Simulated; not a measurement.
# F4Ni2, a composed functional: a self-consistent calculation at fixed positions

Program: an electronic-structure code (development build), plane waves with its own PAW datasets. The cell is strained, with displaced atoms. It was generated, and needn't be a real material.

## Input

Lengths are in Å, energies in eV and positions fractional. Keys for the starting density, mixing and convergence are left out.

```yaml
crystal:
  lattice:
    - [4.600197, -0.088177, 0.028692]
    - [-0.088177, 4.585923, 0.035532]
    - [0.019028, 0.023564, 2.985369]
  atoms:
    - { symbol: F, position: [0.304883, 0.300486, 0.003837] }
    - { symbol: F, position: [0.181001, 0.800769, 0.49453] }
    - { symbol: F, position: [0.702163, 0.693804, 0.990211] }
    - { symbol: F, position: [0.799998, 0.196977, 0.501028] }
    - { symbol: Ni, position: [0.00874, 0.988779, 0.002026] }
    - { symbol: Ni, position: [0.498622, 0.496706, 0.512681] }
kpoints:
  mp_grid: { grid: [4, 4, 6], shift: [0.0, 0.0, 0.5] }
magnetization:
  spin_polarized: false
scf:
  occupations: { method: fermi_dirac }
  lower_state_search: "off"
hamiltonian:
  pseudopotentials: { kind: paw }
  xc: { exchange: { slater: 0.31, rpw86: 0.69 }, correlation: pbe }
basis:
  ecutwfc: 420
```

## Result

- Free energy: -14877.5147 eV per cell, -2479.5858 eV per atom (its zero depends on the PAW datasets)
- Energy extrapolated to zero smearing: -14877.4210 eV per cell
- Valence electrons: 64
- k-points at the start of the run: 48
- Spin: not polarised

Electrons near each atom are the smooth valence density's integral over a sphere (radii in Å: F 0.96, Ni 1.38). The spheres may overlap, only waves up to 11 Å⁻¹ are summed, and the values aren't ionic charges.

| Atom | Electrons |
|---|---|
| F 1 | 6.72 |
| F 2 | 6.72 |
| F 3 | 6.71 |
| F 4 | 6.68 |
| Ni 5 | 18.10 |
| Ni 6 | 17.96 |

Long-wave Fourier components of the smooth valence density, as its integral over the cell times exp(-iG·r), in electrons:

| h k l | d, Å | Re | Im |
|---|---|---|---|
| 1 0 0 | 4.597 | 0.58 | -0.60 |
| 0 1 0 | 4.583 | -0.14 | 0.71 |
| 1 -1 0 | 3.310 | 30.5 | -2.83 |
| 1 1 0 | 3.185 | 29.9 | 1.40 |
| 0 0 1 | 2.985 | 0.00 | 0.95 |
| 0 1 1 | 2.520 | 18.1 | -0.21 |
| 1 0 1 | 2.519 | 17.4 | -1.98 |
| 1 0 -1 | 2.489 | 18.4 | 0.52 |
| 0 1 -1 | 2.483 | 18.3 | 2.27 |
| 2 0 0 | 2.299 | 9.45 | -1.55 |
| 0 2 0 | 2.292 | 8.92 | 1.77 |
| 1 -1 -1 | 2.219 | 15.5 | -2.31 |
| 1 -1 1 | 2.214 | 15.3 | -0.27 |
| 1 1 1 | 2.200 | -15.3 | -0.20 |

This state isn't known to be the ground state.
